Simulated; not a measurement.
# KCd4P3, LDA: a self-consistent calculation at fixed positions

Program: an electronic-structure code (development build), plane waves with its own PAW datasets. The cell is strained, with displaced atoms. It was generated, and needn't be a real material.

## Input

Lengths are in Å, energies in eV and positions fractional. Keys for the starting density, mixing and convergence are left out.

```yaml
crystal:
  lattice:
    - [4.386789, 0.009037, 0.024708]
    - [-2.185568, 3.770516, 0.017374]
    - [-2.12385, 1.346819, 11.870908]
  atoms:
    - { symbol: K, position: [0.498161, 0.456989, 0.528068] }
    - { symbol: Cd, position: [0.055366, 0.905262, 0.268879] }
    - { symbol: Cd, position: [0.846826, 0.033804, 0.725904] }
    - { symbol: Cd, position: [0.329567, 0.693708, 0.895651] }
    - { symbol: Cd, position: [0.644996, 0.292422, 0.086276] }
    - { symbol: P, position: [0.262076, 0.765074, 0.670799] }
    - { symbol: P, position: [0.860059, 0.313897, 0.312881] }
    - { symbol: P, position: [0.069554, 0.972772, 0.012802] }
kpoints:
  mp_grid: { grid: [5, 5, 2], shift: [0.0, 0.0, 0.0] }
magnetization:
  spin_polarized: false
scf:
  occupations: { method: fermi_dirac }
  lower_state_search: "off"
hamiltonian:
  pseudopotentials: { kind: paw }
  xc: lda
basis:
  ecutwfc: 420
```

## Result

- Free energy: -36145.2508 eV per cell, -4518.1564 eV per atom (its zero depends on the PAW datasets)
- Energy extrapolated to zero smearing: -36145.2365 eV per cell
- Valence electrons: 104
- k-points at the start of the run: 26
- Spin: not polarised

Electrons near each atom are the smooth valence density's integral over a sphere (radii in Å: K 1.40, Cd 1.40, P 1.39). The spheres may overlap, only waves up to 11 Å⁻¹ are summed, and the values aren't ionic charges.

| Atom | Electrons |
|---|---|
| K 1 | 7.89 |
| Cd 2 | 18.91 |
| Cd 3 | 18.88 |
| Cd 4 | 18.69 |
| Cd 5 | 18.85 |
| P 6 | 4.57 |
| P 7 | 4.54 |
| P 8 | 4.48 |

Long-wave Fourier components of the smooth valence density, as its integral over the cell times exp(-iG·r), in electrons:

| h k l | d, Å | Re | Im |
|---|---|---|---|
| 0 0 1 | 11.872 | 19.0 | 2.61 |
| 0 0 2 | 5.936 | -15.5 | -3.34 |
| 0 0 3 | 3.957 | 8.40 | 2.76 |
| 1 0 0 | 3.785 | 4.29 | 4.08 |
| 1 -1 -1 | 3.764 | 19.6 | 1.30 |
| 0 1 0 | 3.748 | 14.3 | 3.96 |
| 1 -1 0 | 3.705 | -1.63 | -1.28 |
| 0 1 1 | 3.704 | -11.7 | 0.94 |
| 1 0 -1 | 3.703 | -9.98 | 6.04 |
| 1 0 1 | 3.517 | -8.19 | -9.89 |
| 1 -1 -2 | 3.482 | 5.08 | -4.17 |
| 0 1 -1 | 3.456 | 5.23 | -1.04 |
| 0 1 2 | 3.357 | -55.6 | -10.9 |
| 1 -1 1 | 3.346 | -54.7 | -5.38 |

This state isn't known to be the ground state.
